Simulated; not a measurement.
# GdB2Ru3, PBE: a self-consistent calculation at fixed positions

Program: an electronic-structure code (development build), plane waves with its own PAW datasets. The cell matches entry 4331424 of the Crystallography Open Database, at 0.974 times its volume per atom.

## Input

Lengths are in Å, energies in eV and positions fractional. Keys for the starting density, mixing and convergence are left out.

```yaml
crystal:
  lattice:
    - [5.444266, 0.0, 0.0]
    - [-2.722133, 4.714875, 0.0]
    - [0.0, 0.0, 2.997171]
  atoms:
    - { symbol: Gd, position: [0.0, 0.0, 0.0] }
    - { symbol: B, position: [0.3333, 0.6667, 0.0] }
    - { symbol: B, position: [0.6666, 0.3333, 0.0] }
    - { symbol: Ru, position: [0.5, 0.0, 0.5] }
    - { symbol: Ru, position: [0.5, 0.5, 0.5] }
    - { symbol: Ru, position: [0.0, 0.5, 0.5] }
kpoints:
  mp_grid: { grid: [4, 4, 6], shift: [0.0, 0.0, 0.5] }
magnetization:
  spin_polarized: false
scf:
  occupations: { method: fermi_dirac }
  lower_state_search: "off"
hamiltonian:
  pseudopotentials: { kind: paw }
  xc: pbe
basis:
  ecutwfc: 420
```

## Result

- Free energy: -27275.8275 eV per cell, -4545.9712 eV per atom (its zero depends on the PAW datasets)
- Energy extrapolated to zero smearing: -27275.4447 eV per cell
- Valence electrons: 72
- k-points at the start of the run: 21
- Spin: not polarised

Electrons near each atom are the smooth valence density's integral over a sphere (radii in Å: Gd 1.40, B 1.15, Ru 1.40). The spheres may overlap, only waves up to 11 Å⁻¹ are summed, and the values aren't ionic charges.

| Atom | Electrons |
|---|---|
| Gd 1 | 16.00 |
| B 2 | 3.25 |
| B 3 | 3.25 |
| Ru 4 | 15.57 |
| Ru 5 | 15.57 |
| Ru 6 | 15.57 |

Long-wave Fourier components of the smooth valence density, as its integral over the cell times exp(-iG·r), in electrons:

| h k l | d, Å | Re | Im |
|---|---|---|---|
| 0 1 0 | 4.715 | -1.00 | 0.00 |
| 1 0 0 | 4.715 | -1.01 | 0.00 |
| 1 -1 0 | 4.715 | -1.01 | 0.00 |
| 0 0 1 | 2.997 | -15.6 | 0.00 |
| 1 1 0 | 2.722 | 3.02 | 0.00 |
| 1 -2 0 | 2.722 | 3.02 | 0.00 |
| 2 -1 0 | 2.722 | 3.02 | 0.00 |
| 0 1 1 | 2.529 | 16.0 | 0.00 |
| 0 1 -1 | 2.529 | 16.0 | 0.00 |
| 1 0 1 | 2.529 | 16.0 | 0.00 |
| 1 0 -1 | 2.529 | 16.0 | 0.00 |
| 1 -1 1 | 2.529 | 16.0 | 0.00 |
| 1 -1 -1 | 2.529 | 16.0 | 0.00 |
| 0 2 0 | 2.357 | 29.4 | 0.00 |

This state isn't known to be the ground state.
